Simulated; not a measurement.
# Si2HoCr2, PBE: a self-consistent calculation at fixed positions

Program: an electronic-structure code (development build), plane waves with its own PAW datasets. The cell is strained, with displaced atoms. It was generated, and needn't be a real material.

## Input

Lengths are in Å, energies in eV and positions fractional. Keys for the starting density, mixing and convergence are left out.

```yaml
crystal:
  lattice:
    - [-0.00064, 4.01063, -0.002231]
    - [4.003911, -0.00064, -0.001934]
    - [2.004269, 2.008034, -5.469643]
  atoms:
    - { symbol: Si, position: [0.405649, 0.412338, 0.22038] }
    - { symbol: Si, position: [0.587788, 0.657333, 0.787195] }
    - { symbol: Ho, position: [0.962992, 0.997271, 0.045485] }
    - { symbol: Cr, position: [0.757729, 0.304071, 0.461578] }
    - { symbol: Cr, position: [0.228689, 0.722134, 0.547174] }
kpoints:
  mp_grid: { grid: [5, 5, 4], shift: [0.5, 0.0, 0.5] }
magnetization:
  spin_polarized: false
scf:
  occupations: { method: fermi_dirac }
  lower_state_search: "off"
hamiltonian:
  pseudopotentials: { kind: paw }
  xc: pbe
basis:
  ecutwfc: 420
```

## Result

- Free energy: -19344.6349 eV per cell, -3868.9270 eV per atom (its zero depends on the PAW datasets)
- Energy extrapolated to zero smearing: -19344.2343 eV per cell
- Valence electrons: 57
- k-points at the start of the run: 50
- Spin: not polarised

Electrons near each atom are the smooth valence density's integral over a sphere (radii in Å: Si 1.40, Ho 1.40, Cr 1.40). The spheres may overlap, only waves up to 11 Å⁻¹ are summed, and the values aren't ionic charges.

| Atom | Electrons |
|---|---|
| Si 1 | 3.68 |
| Si 2 | 3.58 |
| Ho 3 | 18.98 |
| Cr 4 | 13.40 |
| Cr 5 | 13.34 |

Long-wave Fourier components of the smooth valence density, as its integral over the cell times exp(-iG·r), in electrons:

| h k l | d, Å | Re | Im |
|---|---|---|---|
| 0 0 1 | 5.468 | -5.22 | -4.46 |
| 1 0 1 | 3.767 | 16.8 | -0.76 |
| 1 0 0 | 3.764 | 14.0 | 3.62 |
| 0 1 1 | 3.761 | 11.8 | -3.35 |
| 0 1 0 | 3.759 | 7.48 | 1.29 |
| 1 -1 0 | 2.834 | -3.14 | 1.00 |
| 1 1 1 | 2.833 | -3.10 | 0.32 |
| 0 0 2 | 2.734 | 24.0 | -7.62 |
| 1 0 2 | 2.699 | 5.18 | -4.11 |
| 0 1 2 | 2.697 | 16.0 | -7.41 |
| 1 0 -1 | 2.696 | 5.34 | 5.81 |
| 0 1 -1 | 2.694 | 21.5 | 3.07 |
| 1 1 2 | 2.517 | 27.4 | -5.30 |
| 1 -1 1 | 2.516 | 26.5 | 0.62 |

This state isn't known to be the ground state.
